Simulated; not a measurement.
# TeRb, a composed functional: a self-consistent calculation at fixed positions

Program: an electronic-structure code (development build), plane waves with its own PAW datasets. The cell is a known structure type with other elements put in, then strained and with its atoms displaced. It was generated, and needn't be a real material.

## Input

Lengths are in Å, energies in eV and positions fractional. Keys for the starting density, mixing and convergence are left out.

```yaml
crystal:
  lattice:
    - [0.052012, 3.49563, 3.525162]
    - [3.507814, 0.034599, 3.542575]
    - [3.52396, 3.529189, 0.018453]
  atoms:
    - { symbol: Te, position: [0.540829, 0.343529, 0.633335] }
    - { symbol: Rb, position: [0.074563, 0.012094, 0.984618] }
kpoints:
  mp_grid: { grid: [3, 3, 3], shift: [0, 0, 0] }
magnetization:
  spin_polarized: false
scf:
  occupations: { method: gaussian, width: 0.0266 }
hamiltonian:
  pseudopotentials: { kind: paw }
  xc:
    exchange: pbe
    correlation: pbe
    exx: { coeff: 0.155, omega: 0.287 }
basis:
  ecutwfc: 420
```

## Result

The hybrid ran on the mesh above. Its free energy and density were then corrected to a 5×5×5 mesh, by adding the change that a PBE run showed between the two meshes.

- Free energy: -10251.2599 eV per cell, -5125.6300 eV per atom (its zero depends on the PAW datasets)
- Valence electrons: 25
- k-points at the start of the run: 14
- Spin: not polarised

Electrons near each atom are the smooth valence density's integral over a sphere (radii in Å: Te 1.40, Rb 1.40). The spheres may overlap, only waves up to 11 Å⁻¹ are summed, and the values aren't ionic charges.

| Atom | Electrons |
|---|---|
| Te 1 | 14.09 |
| Rb 2 | 7.54 |

Long-wave Fourier components of the smooth valence density, as its integral over the cell times exp(-iG·r), in electrons:

| h k l | d, Å | Re | Im |
|---|---|---|---|
| 1 1 1 | 4.086 | -6.56 | -1.15 |
| 0 0 1 | 4.057 | -2.22 | 9.25 |
| 0 1 0 | 4.032 | -0.86 | -10.1 |
| 1 0 0 | 4.005 | -6.25 | 0.42 |
| 1 1 0 | 3.525 | 12.3 | 4.62 |
| 1 0 1 | 3.495 | 9.46 | -11.2 |
| 0 1 1 | 3.489 | 15.4 | 1.63 |
| 1 1 2 | 2.494 | 7.44 | -7.36 |
| 1 2 1 | 2.492 | 7.72 | 4.41 |
| 2 1 1 | 2.482 | 9.12 | -5.24 |
| 0 1 -1 | 2.481 | 1.12 | 7.05 |
| 1 0 -1 | 2.467 | 9.03 | 2.60 |
| 1 -1 0 | 2.445 | 5.25 | -8.32 |
| 2 2 1 | 2.132 | -4.08 | -5.65 |

This state isn't known to be the ground state.
